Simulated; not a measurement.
# Pt4Tl8, PBE: a self-consistent calculation at fixed positions

Program: an electronic-structure code (development build), plane waves with its own PAW datasets. The cell is strained, with displaced atoms. It was generated, and needn't be a real material.

## Input

Lengths are in Å, energies in eV and positions fractional. Keys for the starting density, mixing and convergence are left out.

```yaml
crystal:
  lattice:
    - [0.029923, 6.760168, 5.544089]
    - [3.41342, -3.358443, 2.763857]
    - [3.405338, 3.369364, -2.740563]
  atoms:
    - { symbol: Pt, position: [0.137264, 0.174291, 0.87817] }
    - { symbol: Pt, position: [0.668736, 0.616635, 0.295311] }
    - { symbol: Pt, position: [0.370658, 0.431525, 0.626243] }
    - { symbol: Pt, position: [0.890261, 0.888558, 0.077681] }
    - { symbol: Tl, position: [0.35499, 0.896613, 0.51245] }
    - { symbol: Tl, position: [0.85382, 0.292798, 0.957439] }
    - { symbol: Tl, position: [0.070759, 0.240292, 0.446402] }
    - { symbol: Tl, position: [0.574982, 0.730408, 0.863594] }
    - { symbol: Tl, position: [0.222524, 0.652138, 0.99665] }
    - { symbol: Tl, position: [0.671746, 0.171889, 0.515588] }
    - { symbol: Tl, position: [0.407825, 0.211259, 0.034885] }
    - { symbol: Tl, position: [0.905539, 0.758888, 0.598586] }
kpoints:
  mp_grid: { grid: [2, 4, 4], shift: [0.5, 0.5, 0.5] }
magnetization:
  spin_polarized: false
scf:
  occupations: { method: fermi_dirac }
  lower_state_search: "off"
hamiltonian:
  pseudopotentials: { kind: paw }
  xc: pbe
basis:
  ecutwfc: 420
```

## Result

- Free energy: -141641.7413 eV per cell, -11803.4784 eV per atom (its zero depends on the PAW datasets)
- Energy extrapolated to zero smearing: -141641.6836 eV per cell
- Valence electrons: 176
- k-points at the start of the run: 16
- Spin: not polarised

Electrons near each atom are the smooth valence density's integral over a sphere (radii in Å: Pt 1.40, Tl 1.40). The spheres may overlap, only waves up to 11 Å⁻¹ are summed, and the values aren't ionic charges.

| Atom | Electrons |
|---|---|
| Pt 1 | 17.28 |
| Pt 2 | 16.97 |
| Pt 3 | 17.26 |
| Pt 4 | 17.14 |
| Tl 5 | 11.40 |
| Tl 6 | 11.53 |
| Tl 7 | 11.39 |
| Tl 8 | 11.46 |
| Tl 9 | 11.58 |
| Tl 10 | 11.35 |
| Tl 11 | 11.43 |
| Tl 12 | 11.44 |

Long-wave Fourier components of the smooth valence density, as its integral over the cell times exp(-iG·r), in electrons:

| h k l | d, Å | Re | Im |
|---|---|---|---|
| 1 0 0 | 8.572 | 0.56 | -0.34 |
| 0 1 0 | 5.333 | 0.30 | -4.04 |
| 0 0 1 | 5.316 | 7.87 | 12.5 |
| 1 0 1 | 4.803 | 35.8 | -3.12 |
| 1 -1 0 | 4.787 | 38.3 | 8.92 |
| 1 1 0 | 4.307 | -2.29 | -5.02 |
| 2 0 0 | 4.286 | -7.66 | 11.4 |
| 1 0 -1 | 4.278 | -5.19 | -0.34 |
| 0 1 -1 | 4.261 | -4.21 | 1.04 |
| 1 -1 1 | 4.156 | -3.42 | 4.60 |
| 2 0 1 | 3.568 | -7.83 | 7.60 |
| 2 -1 0 | 3.550 | 15.9 | 8.26 |
| 1 1 -1 | 3.547 | 5.59 | -0.49 |
| 0 1 1 | 3.409 | 16.6 | -0.26 |

This state isn't known to be the ground state.
